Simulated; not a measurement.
# Si4Tm2Au4, r2SCAN: a self-consistent calculation at fixed positions

Program: an electronic-structure code (development build), plane waves with its own PAW datasets. The cell is a known structure type with other elements put in, at an estimated volume. It was generated, and needn't be a real material.

## Input

Lengths are in Å, energies in eV and positions fractional. Keys for the starting density, mixing and convergence are left out.

```yaml
crystal:
  lattice:
    - [4.22233052, 4.22233052, 0.0]
    - [6.33349528, 2.11116476, -4.89894791]
    - [2.11116476, 6.33349528, -4.89894791]
  atoms:
    - { symbol: Si, position: [0.26, 0.12, 0.12], spin: 0.0 }
    - { symbol: Si, position: [0.76, 0.62, 0.62], spin: 0.0 }
    - { symbol: Si, position: [0.24, 0.38, 0.38], spin: 0.0 }
    - { symbol: Si, position: [0.74, 0.88, 0.88], spin: 0.0 }
    - { symbol: Tm, position: [0.0, 0.0, 0.0], spin: 2.0 }
    - { symbol: Tm, position: [0.5, 0.5, 0.5], spin: -2.0 }
    - { symbol: Au, position: [0.25, 0.0, 0.5], spin: 0.0 }
    - { symbol: Au, position: [0.75, 0.5, 0.0], spin: 0.0 }
    - { symbol: Au, position: [0.25, 0.5, 0.0], spin: 0.0 }
    - { symbol: Au, position: [0.75, 0.0, 0.5], spin: 0.0 }
kpoints:
  mp_grid: { grid: [5, 4, 4], shift: [0.5, 0.0, 0.0] }
magnetization:
  spin_polarized: true
scf:
  occupations: { method: fermi_dirac }
hamiltonian:
  pseudopotentials: { kind: paw }
  xc: r2scan
basis:
  ecutwfc: 500
```

## Result

- Free energy: -81061.3845 eV per cell, -8106.1384 eV per atom (its zero depends on the PAW datasets)
- Energy extrapolated to zero smearing: -81061.2853 eV per cell
- Valence electrons: 138
- k-points at the start of the run: 42 (the crystal's symmetry wasn't imposed)
- Spin: collinear
- Total spin moment of the cell: about 0.0 μB

Electrons near each atom are the smooth valence density's integral over a sphere (radii in Å: Si 1.40, Tm 1.40, Au 1.40). The spheres may overlap, only waves up to 11 Å⁻¹ are summed, and the values aren't ionic charges. The spin moments are the program's own, from other spheres that don't overlap.

| Atom | Electrons | Spin moment, μB |
|---|---|---|
| Si 1 | 3.80 | 0.00 |
| Si 2 | 3.80 | 0.00 |
| Si 3 | 3.80 | 0.00 |
| Si 4 | 3.80 | 0.00 |
| Tm 5 | 20.76 | 1.53 |
| Tm 6 | 20.76 | -1.53 |
| Au 7 | 18.23 | 0.00 |
| Au 8 | 18.23 | 0.00 |
| Au 9 | 18.23 | 0.00 |
| Au 10 | 18.23 | 0.00 |

Long-wave Fourier components of the smooth valence density, as its integral over the cell times exp(-iG·r), in electrons:

| h k l | d, Å | Re | Im |
|---|---|---|---|
| 0 1 1 | 4.899 | -23.1 | 0.00 |
| 1 1 0 | 3.878 | 30.1 | 0.00 |
| 1 0 1 | 3.878 | 30.1 | 0.00 |
| 1 2 1 | 3.878 | 30.1 | 0.00 |
| 1 1 2 | 3.878 | 30.1 | 0.00 |
| 0 1 -1 | 2.986 | -11.3 | 0.00 |
| 2 2 2 | 2.986 | -11.3 | 0.00 |
| 1 0 -1 | 2.583 | 30.0 | 0.00 |
| 1 -1 0 | 2.583 | 30.0 | 0.00 |
| 1 2 3 | 2.583 | 30.0 | 0.00 |
| 1 3 2 | 2.583 | 30.0 | 0.00 |
| 2 1 1 | 2.550 | 68.2 | 0.00 |
| 0 2 0 | 2.550 | 68.2 | 0.00 |
| 0 0 2 | 2.550 | 68.2 | 0.00 |

This state isn't known to be the ground state. An open f shell has many self-consistent states, and a run often ends in a higher one.
